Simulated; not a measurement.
# NaCd4As3Sn2Au2Mg2, a composed functional: a self-consistent calculation at fixed positions

Program: an electronic-structure code (development build), plane waves with its own PAW datasets. The cell is a stack of two films. It was generated, and needn't be a real material.

## Input

Lengths are in Å, energies in eV and positions fractional. Keys for the starting density, mixing and convergence are left out.

```yaml
crystal:
  lattice:
    - [4.529857, -0.133047, 0.007478]
    - [2.380147, -3.826467, -0.079675]
    - [0.031993, 0.412079, 19.308266]
  atoms:
    - { symbol: Na, position: [0.763764, 0.412403, 0.394889] }
    - { symbol: Cd, position: [0.350188, 0.167681, 0.265151] }
    - { symbol: Cd, position: [0.087662, 0.755891, 0.52232] }
    - { symbol: Cd, position: [0.676352, 0.467675, 0.051905] }
    - { symbol: Cd, position: [0.066433, 0.751741, 0.173014] }
    - { symbol: As, position: [0.397627, 0.10581, 0.488906] }
    - { symbol: As, position: [0.059342, 0.811111, 0.302082] }
    - { symbol: As, position: [0.368756, 0.105912, 0.11045] }
    - { symbol: Sn, position: [0.709351, 0.743802, 0.751499] }
    - { symbol: Sn, position: [0.965203, 0.106296, 0.941784] }
    - { symbol: Au, position: [0.70659, 0.687026, 0.601042] }
    - { symbol: Au, position: [0.005909, 0.053828, 0.799542] }
    - { symbol: Mg, position: [0.004491, 0.095505, 0.644314] }
    - { symbol: Mg, position: [0.36894, 0.357626, 0.854279] }
kpoints:
  mp_grid: { grid: [5, 5, 1], shift: [0.0, 0.5, 0.0] }
magnetization:
  spin_polarized: false
scf:
  occupations: { method: fermi_dirac }
  lower_state_search: "off"
hamiltonian:
  pseudopotentials: { kind: paw }
  xc: { exchange: { slater: 0.6, b88: 0.4 }, correlation: vwn5 }
basis:
  ecutwfc: 420
```

## Result

- Free energy: -90605.2669 eV per cell, -6471.8048 eV per atom (its zero depends on the PAW datasets)
- Energy extrapolated to zero smearing: -90605.1991 eV per cell
- Valence electrons: 220
- k-points at the start of the run: 13
- Spin: not polarised

Electrons near each atom are the smooth valence density's integral over a sphere (radii in Å: Na 1.40, Cd 1.40, As 1.40, Sn 1.40, Au 1.40, Mg 1.40). The spheres may overlap, only waves up to 11 Å⁻¹ are summed, and the values aren't ionic charges.

| Atom | Electrons |
|---|---|
| Na 1 | 8.26 |
| Cd 2 | 18.84 |
| Cd 3 | 19.05 |
| Cd 4 | 18.84 |
| Cd 5 | 18.83 |
| As 6 | 14.08 |
| As 7 | 14.20 |
| As 8 | 14.06 |
| Sn 9 | 12.36 |
| Sn 10 | 12.32 |
| Au 11 | 18.04 |
| Au 12 | 18.07 |
| Mg 13 | 9.10 |
| Mg 14 | 9.00 |

Long-wave Fourier components of the smooth valence density, as its integral over the cell times exp(-iG·r), in electrons:

| h k l | d, Å | Re | Im |
|---|---|---|---|
| 0 0 1 | 19.294 | -5.15 | -7.49 |
| 0 0 2 | 9.647 | -5.91 | -21.7 |
| 0 0 3 | 6.431 | -27.5 | 9.06 |
| 0 0 4 | 4.824 | 14.8 | -38.7 |
| 1 1 0 | 3.981 | 4.05 | -0.98 |
| 1 1 -1 | 3.914 | -4.28 | -18.4 |
| 1 1 1 | 3.885 | 42.5 | 1.94 |
| 0 0 5 | 3.859 | -9.45 | -2.38 |
| 1 0 0 | 3.775 | 25.2 | -6.86 |
| 0 1 0 | 3.752 | 26.0 | 8.27 |
| 1 0 1 | 3.724 | -35.2 | 12.6 |
| 0 1 -1 | 3.714 | -3.00 | -29.6 |
| 1 1 -2 | 3.705 | 16.3 | -32.2 |
| 1 0 -1 | 3.687 | 25.4 | -6.32 |

This state isn't known to be the ground state.
